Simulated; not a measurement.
# K4O4Au4, r2SCAN: a self-consistent calculation at fixed positions

Program: an electronic-structure code (development build), plane waves with its own PAW datasets. The cell is a known structure type with other elements put in, at an estimated volume. It was generated, and needn't be a real material.

## Input

Lengths are in Å, energies in eV and positions fractional. Keys for the starting density, mixing and convergence are left out.

```yaml
crystal:
  lattice:
    - [0.0, 0.0, 5.888239]
    - [4.848015, -4.848015, 2.94412]
    - [4.848015, 4.848015, -2.94412]
  atoms:
    - { symbol: K, position: [0.75, 0.184, 0.184] }
    - { symbol: K, position: [0.066, 0.184, 0.816] }
    - { symbol: K, position: [0.75, 0.816, 0.816] }
    - { symbol: K, position: [0.434, 0.816, 0.184] }
    - { symbol: O, position: [0.25, 0.186, 0.186] }
    - { symbol: O, position: [0.564, 0.186, 0.814] }
    - { symbol: O, position: [0.25, 0.814, 0.814] }
    - { symbol: O, position: [0.936, 0.814, 0.186] }
    - { symbol: Au, position: [0.397, 0.206, 0.5] }
    - { symbol: Au, position: [0.397, 0.5, 0.794] }
    - { symbol: Au, position: [0.103, 0.794, 0.5] }
    - { symbol: Au, position: [0.103, 0.5, 0.206] }
kpoints:
  mp_grid: { grid: [4, 3, 3], shift: [0.0, 0.5, 0.5] }
magnetization:
  spin_polarized: false
scf:
  occupations: { method: fermi_dirac }
  lower_state_search: "off"
hamiltonian:
  pseudopotentials: { kind: paw }
  xc: r2scan
basis:
  ecutwfc: 500
```

## Result

- Free energy: -61098.0372 eV per cell, -5091.5031 eV per atom (its zero depends on the PAW datasets)
- Energy extrapolated to zero smearing: -61098.0372 eV per cell
- Valence electrons: 136
- k-points at the start of the run: 14
- Spin: not polarised

Electrons near each atom are the smooth valence density's integral over a sphere (radii in Å: K 1.40, O 0.95, Au 1.40). The spheres may overlap, only waves up to 11 Å⁻¹ are summed, and the values aren't ionic charges.

| Atom | Electrons |
|---|---|
| K 1 | 7.87 |
| K 2 | 7.87 |
| K 3 | 7.87 |
| K 4 | 7.87 |
| O 5 | 5.56 |
| O 6 | 5.56 |
| O 7 | 5.56 |
| O 8 | 5.56 |
| Au 9 | 17.82 |
| Au 10 | 17.82 |
| Au 11 | 17.82 |
| Au 12 | 17.82 |

Long-wave Fourier components of the smooth valence density, as the integral over the cell of the density times exp(-iG·r), in electrons:

| h k l | d, Å | Re | Im |
|---|---|---|---|
| 0 0 1 | 6.856 | -3.25 | 0.00 |
| 0 1 0 | 6.856 | -3.25 | 0.00 |
| 1 1 -1 | 5.033 | 0.00 | -36.6 |
| 1 0 -1 | 5.033 | 0.00 | 36.6 |
| 1 1 0 | 5.033 | 0.00 | 36.6 |
| 1 0 0 | 5.033 | 0.00 | -36.6 |
| 0 1 1 | 4.848 | -9.24 | 0.00 |
| 0 1 -1 | 4.848 | -9.24 | 0.00 |
| 1 -1 -1 | 3.492 | 0.00 | 6.84 |
| 1 0 -2 | 3.492 | 0.00 | 6.84 |
| 1 1 -2 | 3.492 | 0.00 | -6.84 |
| 1 2 0 | 3.492 | 0.00 | 6.84 |
| 1 2 -1 | 3.492 | 0.00 | -6.84 |
| 1 -1 0 | 3.492 | 0.00 | -6.84 |

This state isn't known to be the ground state.
